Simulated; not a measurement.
# Cl16Zr3, r2SCAN: a self-consistent calculation at fixed positions

Program: an electronic-structure code (development build), plane waves with its own PAW datasets. The cell is a crystal's, with a point defect. It was generated, and needn't be a real material.

## Input

Lengths are in Å, energies in eV and positions fractional. Keys for the starting density, mixing and convergence are left out.

```yaml
crystal:
  lattice:
    - [6.126831, -0.009331, 0.045055]
    - [-0.010865, 7.135028, 0.087131]
    - [2.22731, 0.135646, 11.283909]
  atoms:
    - { symbol: Cl, position: [0.739184, 0.097587, 0.491686] }
    - { symbol: Cl, position: [0.214399, 0.10734, 0.995916] }
    - { symbol: Cl, position: [0.528569, 0.110644, 0.247589] }
    - { symbol: Cl, position: [0.023587, 0.107781, 0.747878] }
    - { symbol: Cl, position: [0.781344, 0.878749, 0.001815] }
    - { symbol: Cl, position: [0.265811, 0.891967, 0.496302] }
    - { symbol: Cl, position: [0.963022, 0.888609, 0.254111] }
    - { symbol: Cl, position: [0.47491, 0.889581, 0.744928] }
    - { symbol: Zr, position: [0.878754, 0.170954, 0.127693] }
    - { symbol: Zr, position: [0.369439, 0.163253, 0.622215] }
    - { symbol: Zr, position: [0.634569, 0.835399, 0.363082] }
    - { symbol: Cl, position: [0.713884, 0.370133, 0.015204] }
    - { symbol: Cl, position: [0.24164, 0.365242, 0.511782] }
    - { symbol: Cl, position: [0.013189, 0.360946, 0.245109] }
    - { symbol: Cl, position: [0.53185, 0.365665, 0.733468] }
    - { symbol: Cl, position: [0.756646, 0.633569, 0.484626] }
    - { symbol: Cl, position: [0.268984, 0.637783, 0.983549] }
    - { symbol: Cl, position: [0.49645, 0.627925, 0.252696] }
    - { symbol: Cl, position: [0.988949, 0.637302, 0.753605] }
kpoints:
  mp_grid: { grid: [3, 3, 2], shift: [0.5, 0.0, 0.0] }
magnetization:
  spin_polarized: false
scf:
  occupations: { method: fermi_dirac, width: 0.068 }
  lower_state_search: "off"
hamiltonian:
  pseudopotentials: { kind: paw }
  xc: r2scan
basis:
  ecutwfc: 500
```

## Result

- Free energy: -29946.0320 eV per cell, -1576.1069 eV per atom (its zero depends on the PAW datasets)
- Energy extrapolated to zero smearing: -29945.8318 eV per cell
- Valence electrons: 148
- k-points at the start of the run: 10
- Spin: not polarised

Electrons near each atom are the smooth valence density's integral over a sphere (radii in Å: Cl 1.28, Zr 1.40). The spheres may overlap, only waves up to 11 Å⁻¹ are summed, and the values aren't ionic charges.

| Atom | Electrons |
|---|---|
| Cl 1 | 6.30 |
| Cl 2 | 6.19 |
| Cl 3 | 6.38 |
| Cl 4 | 6.18 |
| Cl 5 | 6.02 |
| Cl 6 | 6.29 |
| Cl 7 | 6.46 |
| Cl 8 | 6.06 |
| Zr 9 | 10.37 |
| Zr 10 | 10.35 |
| Zr 11 | 10.52 |
| Cl 12 | 6.25 |
| Cl 13 | 6.37 |
| Cl 14 | 6.33 |
| Cl 15 | 6.23 |
| Cl 16 | 6.32 |
| Cl 17 | 5.85 |
| Cl 18 | 6.30 |
| Cl 19 | 5.85 |

Long-wave Fourier components of the smooth valence density, as its integral over the cell times exp(-iG·r), in electrons:

| h k l | d, Å | Re | Im |
|---|---|---|---|
| 0 0 1 | 11.265 | -8.38 | -9.21 |
| 0 1 0 | 7.133 | 20.5 | -8.09 |
| 0 1 1 | 6.095 | 1.30 | -8.44 |
| 1 0 0 | 6.002 | -5.98 | 8.35 |
| 0 1 -1 | 5.961 | -9.47 | -1.50 |
| 1 0 1 | 5.803 | 34.5 | 0.44 |
| 0 0 2 | 5.632 | -1.58 | -9.49 |
| 1 0 -1 | 4.904 | -3.86 | 8.30 |
| 1 -1 0 | 4.610 | 5.31 | 7.45 |
| 1 0 2 | 4.593 | -5.79 | -7.16 |
| 1 1 0 | 4.575 | -6.81 | -2.66 |
| 1 1 1 | 4.513 | 18.6 | -6.61 |
| 1 -1 1 | 4.490 | 18.4 | 5.58 |
| 0 1 2 | 4.474 | -25.5 | -3.36 |

This state isn't known to be the ground state.
